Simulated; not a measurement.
# BNdCr3, a composed functional: a self-consistent calculation at fixed positions

Program: an electronic-structure code (development build), plane waves with its own PAW datasets. The cell is a known structure type with other elements put in, at an estimated volume. It was generated, and needn't be a real material.

## Input

Lengths are in Å, energies in eV and positions fractional. Keys for the starting density, mixing and convergence are left out.

```yaml
crystal:
  lattice:
    - [4.1809903, 0.0, 0.0]
    - [0.0, 4.1809903, 0.0]
    - [0.0, 0.0, 4.1809903]
  atoms:
    - { symbol: B, position: [0.5, 0.5, 0.5] }
    - { symbol: Nd, position: [0.0, 0.0, 0.0], spin: 3.0 }
    - { symbol: Cr, position: [0.0, 0.5, 0.5], spin: 3.0 }
    - { symbol: Cr, position: [0.5, 0.0, 0.5], spin: 3.0 }
    - { symbol: Cr, position: [0.5, 0.5, 0.0], spin: 3.0 }
kpoints:
  mp_grid: { grid: [4, 4, 4], shift: [0, 0, 0] }
magnetization:
  spin_polarized: true
scf:
  occupations: { method: fermi_dirac }
hamiltonian:
  pseudopotentials: { kind: paw }
  xc: { preset: r2scan0, exx: 0.051 }
basis:
  ecutwfc: 500
```

## Result

- Free energy: -17646.5797 eV per cell, -3529.3159 eV per atom (its zero depends on the PAW datasets)
- Energy extrapolated to zero smearing: -17646.5126 eV per cell
- Valence electrons: 59
- k-points at the start of the run: 10
- Spin: collinear
- Total spin moment of the cell: about 5.3 μB

Electrons near each atom are the smooth valence density's integral over a sphere (radii in Å: B 1.15, Nd 1.40, Cr 1.40). The spheres may overlap, only waves up to 11 Å⁻¹ are summed, and the values aren't ionic charges. The spin moments are the program's own, from other spheres that don't overlap.

| Atom | Electrons | Spin moment, μB |
|---|---|---|
| B 1 | 3.27 | -0.18 |
| Nd 2 | 11.78 | -3.09 |
| Cr 3 | 13.56 | 2.38 |
| Cr 4 | 13.56 | 2.38 |
| Cr 5 | 13.56 | 2.38 |

Long-wave Fourier components of the smooth valence density, as its integral over the cell times exp(-iG·r), in electrons:

| h k l | d, Å | Re | Im |
|---|---|---|---|
| 0 0 1 | 4.181 | -4.13 | 0.00 |
| 0 1 0 | 4.181 | -4.13 | 0.00 |
| 1 0 0 | 4.181 | -4.13 | 0.00 |
| 0 1 1 | 2.956 | -1.49 | 0.00 |
| 0 1 -1 | 2.956 | -1.49 | 0.00 |
| 1 0 1 | 2.956 | -1.49 | 0.00 |
| 1 0 -1 | 2.956 | -1.49 | 0.00 |
| 1 1 0 | 2.956 | -1.49 | 0.00 |
| 1 -1 0 | 2.956 | -1.49 | 0.00 |
| 1 1 1 | 2.414 | 27.5 | 0.00 |
| 1 1 -1 | 2.414 | 27.5 | 0.00 |
| 1 -1 1 | 2.414 | 27.5 | 0.00 |
| 1 -1 -1 | 2.414 | 27.5 | 0.00 |
| 0 0 2 | 2.091 | 24.9 | 0.00 |

A later search on this cell and these settings reached a state 27 meV per atom lower, so the state above isn't the ground state. A hybrid can settle in a wrong state on a partly filled d or f shell, so these values are doubtful.
